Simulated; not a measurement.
# Sr2Mg2, PBE: a self-consistent calculation at fixed positions

Program: an electronic-structure code (development build), plane waves with its own PAW datasets. The cell is strained, with displaced atoms. It was generated, and needn't be a real material.

## Input

Lengths are in Å, energies in eV and positions fractional. Keys for the starting density, mixing and convergence are left out.

```yaml
crystal:
  lattice:
    - [7.590601, 0.033431, 0.070089]
    - [0.016716, 3.751058, 0.0003]
    - [0.035045, 0.0003, 3.768133]
  atoms:
    - { symbol: Sr, position: [0.23724, 0.517239, 0.635103] }
    - { symbol: Sr, position: [0.736627, 0.46881, 0.464276] }
    - { symbol: Mg, position: [0.010085, 0.915722, 0.993948] }
    - { symbol: Mg, position: [0.55073, 0.017295, 0.026134] }
kpoints:
  mp_grid: { grid: [3, 5, 5], shift: [0.5, 0.0, 0.0] }
magnetization:
  spin_polarized: false
scf:
  occupations: { method: fermi_dirac }
  lower_state_search: "off"
hamiltonian:
  pseudopotentials: { kind: paw }
  xc: pbe
basis:
  ecutwfc: 420
```

## Result

- Free energy: -10933.9294 eV per cell, -2733.4824 eV per atom (its zero depends on the PAW datasets)
- Energy extrapolated to zero smearing: -10933.8789 eV per cell
- Valence electrons: 40
- k-points at the start of the run: 38
- Spin: not polarised

Electrons near each atom are the smooth valence density's integral over a sphere (radii in Å: Sr 1.40, Mg 1.40). The spheres may overlap, only waves up to 11 Å⁻¹ are summed, and the values aren't ionic charges.

| Atom | Electrons |
|---|---|
| Sr 1 | 8.16 |
| Sr 2 | 8.22 |
| Mg 3 | 9.05 |
| Mg 4 | 9.05 |

Long-wave Fourier components of the smooth valence density, as its integral over the cell times exp(-iG·r), in electrons:

| h k l | d, Å | Re | Im |
|---|---|---|---|
| 1 0 0 | 7.589 | 0.42 | 2.34 |
| 2 0 0 | 3.795 | 2.55 | -7.56 |
| 0 0 1 | 3.768 | 6.01 | 2.07 |
| 0 1 0 | 3.751 | 3.04 | 2.58 |
| 1 0 1 | 3.400 | 6.06 | 2.07 |
| 1 1 0 | 3.375 | 1.45 | 6.63 |
| 1 -1 0 | 3.351 | -2.64 | -2.69 |
| 1 0 -1 | 3.350 | -4.76 | -1.61 |
| 2 0 1 | 2.699 | 18.2 | -6.46 |
| 2 1 0 | 2.679 | 18.8 | -0.32 |
| 0 1 1 | 2.658 | 17.9 | 0.17 |
| 0 1 -1 | 2.658 | 19.4 | 6.08 |
| 2 -1 0 | 2.656 | 18.7 | -6.52 |
| 2 0 -1 | 2.649 | 18.5 | -1.06 |

This state isn't known to be the ground state.
